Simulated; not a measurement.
# O6W2, PBE with spin-orbit coupling: a self-consistent calculation at fixed positions

Program: an electronic-structure code (development build), plane waves with its own PAW datasets. The cell is strained, with displaced atoms. It was generated, and needn't be a real material.

## Input

Lengths are in Å, energies in eV and positions fractional. Keys for the starting density, mixing and convergence are left out.

```yaml
crystal:
  lattice:
    - [5.74558865, 0.01146241, 0.0250525]
    - [0.01146241, 5.68763664, 0.06007693]
    - [0.01688046, 0.04048005, 3.82695041]
  atoms:
    - { symbol: O, position: [0.24553278, 0.25446414, 0.46620133] }
    - { symbol: O, position: [0.75237327, 0.74895991, 0.51183266] }
    - { symbol: W, position: [0.25529452, 0.24529965, 0.92676155], spin: 1, spin_axis: [0.00441, 0.01058, 0.99993] }
    - { symbol: W, position: [0.75898147, 0.74198882, 0.08310704], spin: 1, spin_axis: [0.00441, 0.01058, 0.99993] }
    - { symbol: O, position: [0.98954326, 0.99857233, 0.00172229] }
    - { symbol: O, position: [0.49711738, 0.00470903, 0.98493101] }
    - { symbol: O, position: [0.51134215, 0.50831823, 0.99431175] }
    - { symbol: O, position: [0.00210681, 0.52828793, 0.005535] }
kpoints:
  mp_grid: { grid: [3, 3, 5], shift: [0.5, 0.0, 0.5] }
magnetization:
  noncollinear: true
  spin_orbit: true
scf:
  occupations: { method: fermi_dirac, width: 0.045 }
hamiltonian:
  pseudopotentials: { kind: paw_fr }
  xc: pbe
basis:
  ecutwfc: 420
```

## Result

- Free energy: -24223.8606 eV per cell, -3027.9826 eV per atom (its zero depends on the PAW datasets)
- Energy extrapolated to zero smearing: -24223.8606 eV per cell
- Valence electrons: 64
- k-points at the start of the run: 45
- Spin: spinor wavefunctions, with every site's spin moment under 0.01 μB

Electrons near each atom are the smooth valence density's integral over a sphere (radii in Å: O 0.95, W 1.40). The spheres may overlap, only waves up to 11 Å⁻¹ are summed, and the values aren't ionic charges.

| Atom | Electrons |
|---|---|
| O 1 | 5.80 |
| O 2 | 5.94 |
| W 3 | 12.77 |
| W 4 | 13.56 |
| O 5 | 5.64 |
| O 6 | 5.62 |
| O 7 | 5.63 |
| O 8 | 5.68 |

Long-wave Fourier components of the smooth valence density, as its integral over the cell times exp(-iG·r), in electrons:

| h k l | d, Å | Re | Im |
|---|---|---|---|
| 1 0 0 | 5.745 | 0.50 | 0.60 |
| 0 1 0 | 5.687 | -0.34 | 1.19 |
| 1 1 0 | 4.050 | -28.3 | 0.91 |
| 1 -1 0 | 4.034 | 28.4 | -2.36 |
| 0 0 1 | 3.826 | 25.7 | -0.77 |
| 0 1 1 | 3.206 | 5.98 | 1.39 |
| 1 0 1 | 3.197 | 5.84 | -0.97 |
| 1 0 -1 | 3.172 | -5.82 | 1.38 |
| 0 1 -1 | 3.144 | -5.72 | -0.04 |
| 2 0 0 | 2.873 | -4.79 | 1.18 |
| 0 2 0 | 2.843 | -4.95 | -3.11 |
| 1 1 1 | 2.811 | -2.97 | 1.47 |
| 1 -1 -1 | 2.788 | 3.19 | -0.84 |
| 1 -1 1 | 2.764 | 2.92 | -3.02 |

This state isn't known to be the ground state.
